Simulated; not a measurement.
# RuSr2H6, r2SCAN: a self-consistent calculation at fixed positions

Program: an electronic-structure code (development build), plane waves with its own PAW datasets. The cell is strained, with displaced atoms. It was generated, and needn't be a real material. It carries a charge of +1 e.

## Input

Lengths are in Å, energies in eV and positions fractional. Keys for the starting density, mixing and convergence are left out.

```yaml
crystal:
  lattice:
    - [-0.025964, 3.731306, 3.702217]
    - [3.64673, 0.044855, 3.631398]
    - [3.689776, 3.703533, 0.001808]
  atoms:
    - { symbol: Ru, position: [0.030375, 0.995234, 0.979822] }
    - { symbol: Sr, position: [0.232502, 0.26264, 0.229815] }
    - { symbol: Sr, position: [0.768112, 0.735836, 0.740496] }
    - { symbol: H, position: [0.777417, 0.195353, 0.244515] }
    - { symbol: H, position: [0.242676, 0.75507, 0.215294] }
    - { symbol: H, position: [0.227682, 0.769751, 0.8019] }
    - { symbol: H, position: [0.783066, 0.208883, 0.773539] }
    - { symbol: H, position: [0.216827, 0.223707, 0.775933] }
    - { symbol: H, position: [0.779032, 0.812915, 0.189909] }
kpoints:
  mp_grid: { grid: [4, 4, 4], shift: [0.5, 0.0, 0.5] }
magnetization:
  spin_polarized: false
scf:
  occupations: { method: fermi_dirac }
  lower_state_search: "off"
hamiltonian:
  pseudopotentials: { kind: paw }
  xc: r2scan
total_charge: 1
basis:
  ecutwfc: 500
```

## Result

- Free energy: -13109.0527 eV per cell, -1456.5614 eV per atom (its zero depends on the PAW datasets)
- Energy extrapolated to zero smearing: -13108.9377 eV per cell
- Valence electrons: 41
- k-points at the start of the run: 32
- Spin: not polarised

Electrons near each atom are the smooth valence density's integral over a sphere (radii in Å: Ru 1.40, Sr 1.40, H 0.66). The spheres may overlap, only waves up to 11 Å⁻¹ are summed, and the values aren't ionic charges.

| Atom | Electrons |
|---|---|
| Ru 1 | 15.98 |
| Sr 2 | 8.02 |
| Sr 3 | 8.02 |
| H 4 | 0.69 |
| H 5 | 0.72 |
| H 6 | 0.82 |
| H 7 | 0.71 |
| H 8 | 0.80 |
| H 9 | 0.74 |

Long-wave Fourier components of the smooth valence density, as the integral over the cell of the density times exp(-iG·r), in electrons:

| h k l | d, Å | Re | Im |
|---|---|---|---|
| 1 0 0 | 4.298 | 14.4 | -2.35 |
| 1 1 1 | 4.257 | 12.6 | -0.52 |
| 0 0 1 | 4.255 | 13.7 | 1.59 |
| 0 1 0 | 4.189 | 12.2 | 0.37 |
| 1 0 1 | 3.694 | 1.65 | -1.76 |
| 0 1 1 | 3.681 | 1.53 | 0.95 |
| 1 1 0 | 3.665 | 1.55 | -1.48 |
| 2 1 1 | 2.628 | 14.6 | -1.25 |
| 1 0 -1 | 2.622 | 14.6 | -3.58 |
| 1 1 2 | 2.614 | 14.8 | 2.50 |
| 1 -1 0 | 2.601 | 14.5 | -1.31 |
| 0 1 -1 | 2.576 | 14.6 | -0.96 |
| 1 2 1 | 2.573 | 14.6 | 1.03 |
| 2 0 1 | 2.239 | 4.79 | -1.82 |

This state isn't known to be the ground state.
